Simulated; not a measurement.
# Lu2P2Na2W2Se4, r2SCAN: a self-consistent calculation at fixed positions

Program: an electronic-structure code (development build), plane waves with its own PAW datasets. The cell is a stack of two films. It was generated, and needn't be a real material.

## Input

Lengths are in Å, energies in eV and positions fractional. Keys for the starting density, mixing and convergence are left out.

```yaml
crystal:
  lattice:
    - [3.764314, -0.004501, 0.008798]
    - [1.886052, -3.391867, 0.019775]
    - [0.046508, -0.093859, 20.359242]
  atoms:
    - { symbol: Lu, position: [0.788195, 0.23023, 0.036468] }
    - { symbol: Lu, position: [0.13514, 0.552867, 0.203029] }
    - { symbol: P, position: [0.469127, 0.896605, 0.120236] }
    - { symbol: P, position: [0.775468, 0.22563, 0.285943] }
    - { symbol: Na, position: [0.785599, 0.602741, 0.384099] }
    - { symbol: Na, position: [0.451527, 0.268483, 0.712786] }
    - { symbol: W, position: [0.118139, 0.940256, 0.549226] }
    - { symbol: W, position: [0.773744, 0.605269, 0.873332] }
    - { symbol: Se, position: [0.477343, 0.249928, 0.48284] }
    - { symbol: Se, position: [0.128993, 0.931956, 0.8038] }
    - { symbol: Se, position: [0.777079, 0.611126, 0.615371] }
    - { symbol: Se, position: [0.434279, 0.274876, 0.939242] }
kpoints:
  mp_grid: { grid: [6, 5, 1], shift: [0.5, 0.5, 0.5] }
magnetization:
  spin_polarized: false
scf:
  occupations: { method: fermi_dirac, width: 0.0126 }
  lower_state_search: "off"
hamiltonian:
  pseudopotentials: { kind: paw }
  xc: r2scan
basis:
  ecutwfc: 500
```

## Result

- Free energy: -76696.2840 eV per cell, -6391.3570 eV per atom (its zero depends on the PAW datasets)
- Energy extrapolated to zero smearing: -76696.2794 eV per cell
- Valence electrons: 170
- k-points at the start of the run: 15
- Spin: not polarised

Electrons near each atom are the smooth valence density's integral over a sphere (radii in Å: Lu 1.40, P 1.39, Na 1.40, W 1.40, Se 1.40). The spheres may overlap, only waves up to 11 Å⁻¹ are summed, and the values aren't ionic charges.

| Atom | Electrons |
|---|---|
| Lu 1 | 23.02 |
| Lu 2 | 22.87 |
| P 3 | 4.68 |
| P 4 | 4.42 |
| Na 5 | 8.33 |
| Na 6 | 8.28 |
| W 7 | 12.36 |
| W 8 | 12.38 |
| Se 9 | 15.27 |
| Se 10 | 15.25 |
| Se 11 | 15.28 |
| Se 12 | 15.52 |

Long-wave Fourier components of the smooth valence density, as its integral over the cell times exp(-iG·r), in electrons:

| h k l | d, Å | Re | Im |
|---|---|---|---|
| 0 0 1 | 20.358 | 13.9 | 8.97 |
| 0 0 2 | 10.179 | 17.3 | -8.01 |
| 0 0 3 | 6.786 | -18.1 | 18.1 |
| 0 0 4 | 5.090 | 12.2 | -0.54 |
| 0 0 5 | 4.072 | 24.5 | -12.6 |
| 0 0 6 | 3.393 | 3.58 | -23.4 |
| 0 1 0 | 3.389 | -18.2 | -18.6 |
| 0 1 1 | 3.348 | -1.80 | 0.03 |
| 0 1 -1 | 3.338 | 0.70 | -36.7 |
| 1 1 0 | 3.294 | 4.30 | 17.6 |
| 1 0 0 | 3.288 | 4.36 | 9.78 |
| 1 1 1 | 3.256 | 31.6 | 10.4 |
| 1 1 -1 | 3.248 | 0.18 | 0.36 |
| 1 0 -1 | 3.246 | 6.99 | 14.4 |

This state isn't known to be the ground state.
